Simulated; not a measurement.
# B2Os3Lu, r2SCAN +U with spin-orbit coupling: a self-consistent calculation at fixed positions

Program: an electronic-structure code (development build), plane waves with its own PAW datasets. The cell is strained, with displaced atoms. It was generated, and needn't be a real material.

## Input

Lengths are in Å, energies in eV and positions fractional. Keys for the starting density, mixing and convergence are left out.

```yaml
crystal:
  lattice:
    - [5.37424, -0.006914, -0.043361]
    - [-2.693108, 4.828842, -0.0412]
    - [-0.024355, -0.040783, 3.04116]
  atoms:
    - { symbol: B, position: [0.33127, 0.671662, 0.988943] }
    - { symbol: B, position: [0.662791, 0.328369, 0.004722] }
    - { symbol: Os, position: [0.499, 0.999376, 0.507813], spin: 2, spin_axis: [-0.00801, -0.01341, 0.99988] }
    - { symbol: Os, position: [0.510942, 0.502627, 0.506343], spin: 2, spin_axis: [-0.00801, -0.01341, 0.99988] }
    - { symbol: Os, position: [0.998035, 0.50294, 0.493307], spin: 2, spin_axis: [-0.00801, -0.01341, 0.99988] }
    - { symbol: Lu, position: [0.999993, 0.996203, 0.99944] }
kpoints:
  mp_grid: { grid: [4, 4, 6], shift: [0.5, 0.0, 0.5] }
magnetization:
  noncollinear: true
  spin_orbit: true
scf:
  occupations: { method: gaussian, width: 0.0129 }
hamiltonian:
  pseudopotentials: { kind: paw_fr }
  xc: r2scan
  hubbard:
    projectors: all-electron-ortho-atomic
    sites: [{ species: Os, l: d, u_eff: 2.51 }]
basis:
  ecutwfc: 500
```

## Result

- Free energy: -49145.3137 eV per cell, -8190.8856 eV per atom (its zero depends on the PAW datasets)
- Energy extrapolated to zero smearing: -49145.3135 eV per cell
- Valence electrons: 79
- k-points at the start of the run: 96
- Spin: spinor wavefunctions
- Total spin moment of the cell: about (0.0, 0.0, 1.0) μB

Electrons near each atom are the smooth valence density's integral over a sphere (radii in Å: B 1.15, Os 1.40, Lu 1.40). The spheres may overlap, only waves up to 11 Å⁻¹ are summed, and the values aren't ionic charges. The spin moments are the program's own, under a smooth weight round each atom that overlaps its neighbours', so an atom can show some of a neighbour's spin and they needn't add up to the total.

| Atom | Electrons | Spin moment (x, y, z), μB |
|---|---|---|
| B 1 | 3.29 | 0.00, 0.00, 0.04 |
| B 2 | 3.37 | 0.00, 0.00, 0.05 |
| Os 3 | 15.29 | 0.00, 0.00, 0.26 |
| Os 4 | 15.30 | 0.00, 0.00, 0.34 |
| Os 5 | 15.33 | 0.00, 0.00, 0.37 |
| Lu 6 | 22.92 | 0.00, 0.00, -0.06 |

Eigenvalues of the Hubbard occupation matrices (spin and orbital together):

- Os 3 5d: 0.51 0.57 0.62 0.66 0.69 0.69 0.73 0.77 0.84 0.90
- Os 4 5d: 0.47 0.59 0.61 0.66 0.68 0.69 0.74 0.77 0.85 0.90
- Os 5 5d: 0.48 0.59 0.61 0.66 0.68 0.69 0.74 0.75 0.84 0.90

Long-wave Fourier components of the smooth valence density, as its integral over the cell times exp(-iG·r), in electrons:

| h k l | d, Å | Re | Im |
|---|---|---|---|
| 0 1 0 | 4.824 | 6.32 | 1.00 |
| 1 -1 0 | 4.700 | 6.11 | -1.63 |
| 1 0 0 | 4.689 | 6.22 | 0.91 |
| 0 0 1 | 3.040 | -7.55 | 0.56 |
| 1 -2 0 | 2.763 | 10.1 | 0.00 |
| 1 1 0 | 2.756 | 10.1 | -0.30 |
| 2 -1 0 | 2.687 | 10.1 | 0.42 |
| 0 1 -1 | 2.603 | 22.5 | -0.37 |
| 1 0 -1 | 2.583 | 22.0 | 0.39 |
| 1 -1 -1 | 2.554 | 22.0 | -0.02 |
| 1 -1 1 | 2.551 | 21.8 | 0.53 |
| 0 1 1 | 2.542 | 21.8 | 0.49 |
| 1 0 1 | 2.520 | 21.7 | -1.52 |
| 0 2 0 | 2.412 | 34.7 | 0.30 |

This state isn't known to be the ground state.
